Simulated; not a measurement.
# Cl8Os2, a composed functional: a self-consistent calculation at fixed positions

Program: an electronic-structure code (development build), plane waves with its own PAW datasets. The cell is a slab in vacuum. It was generated, and needn't be a real material.

## Input

Lengths are in Å, energies in eV and positions fractional. Keys for the starting density, mixing and convergence are left out.

```yaml
crystal:
  lattice:
    - [3.518739, 0.0, 0.0]
    - [0.208631, 5.836149, 0.0]
    - [0.0, 0.0, 27.47498888]
  atoms:
    - { symbol: Cl, position: [0.493849, 0.163064, 0.41284559] }
    - { symbol: Cl, position: [0.49766, 0.119403, 0.61463042] }
    - { symbol: Cl, position: [0.50211, 0.773664, 0.48992947] }
    - { symbol: Cl, position: [0.500242, 0.721917, 0.69062772] }
    - { symbol: Os, position: [0.998666, 0.961059, 0.45178638] }
    - { symbol: Os, position: [0.990273, 0.919007, 0.65430743] }
    - { symbol: Cl, position: [0.995651, 0.290126, 0.30937228] }
    - { symbol: Cl, position: [0.990702, 0.237725, 0.51050694] }
    - { symbol: Cl, position: [0.999075, 0.697175, 0.39287937] }
    - { symbol: Cl, position: [0.988915, 0.656442, 0.59662087] }
kpoints:
  mp_grid: { grid: [5, 3, 1], shift: [0.5, 0.5, 0.0] }
magnetization:
  spin_polarized: false
scf:
  occupations: { method: fermi_dirac }
  lower_state_search: "off"
hamiltonian:
  pseudopotentials: { kind: paw }
  xc: { exchange: { rpw86: 0.87, pbe: 0.13 }, correlation: vwn5 }
efield:
  axis: 3
  dipole_correction: true
  amplitude: -0.006
basis:
  ecutwfc: 420
```

## Result

- Free energy: -31971.2554 eV per cell, -3197.1255 eV per atom (its zero depends on the PAW datasets)
- Energy extrapolated to zero smearing: -31971.0138 eV per cell
- Valence electrons: 88
- k-points at the start of the run: 8
- Spin: not polarised

Electrons near each atom are the smooth valence density's integral over a sphere (radii in Å: Cl 1.28, Os 1.40). The spheres may overlap, only waves up to 11 Å⁻¹ are summed, and the values aren't ionic charges.

| Atom | Electrons |
|---|---|
| Cl 1 | 6.30 |
| Cl 2 | 6.31 |
| Cl 3 | 6.38 |
| Cl 4 | 6.38 |
| Os 5 | 14.99 |
| Os 6 | 14.93 |
| Cl 7 | 5.89 |
| Cl 8 | 6.26 |
| Cl 9 | 6.23 |
| Cl 10 | 6.30 |

Long-wave Fourier components of the smooth valence density, as its integral over the cell times exp(-iG·r), in electrons:

| h k l | d, Å | Re | Im |
|---|---|---|---|
| 0 0 1 | 27.475 | -65.3 | 8.92 |
| 0 0 2 | 13.738 | 18.4 | -6.16 |
| 0 0 3 | 9.158 | 12.8 | -8.65 |
| 0 0 4 | 6.869 | -12.3 | 24.4 |
| 0 1 0 | 5.836 | 25.6 | 11.3 |
| 0 1 1 | 5.709 | -34.4 | -1.14 |
| 0 1 -1 | 5.709 | -7.33 | -14.4 |
| 0 0 5 | 5.495 | -2.65 | -28.9 |
| 0 1 2 | 5.372 | 19.5 | -3.81 |
| 0 1 -2 | 5.372 | -0.22 | 4.18 |
| 0 1 3 | 4.922 | 7.19 | -2.76 |
| 0 1 -3 | 4.922 | -5.53 | 13.4 |
| 0 0 6 | 4.579 | 9.07 | 19.8 |
| 0 1 4 | 4.447 | -20.0 | 15.5 |

This state isn't known to be the ground state.
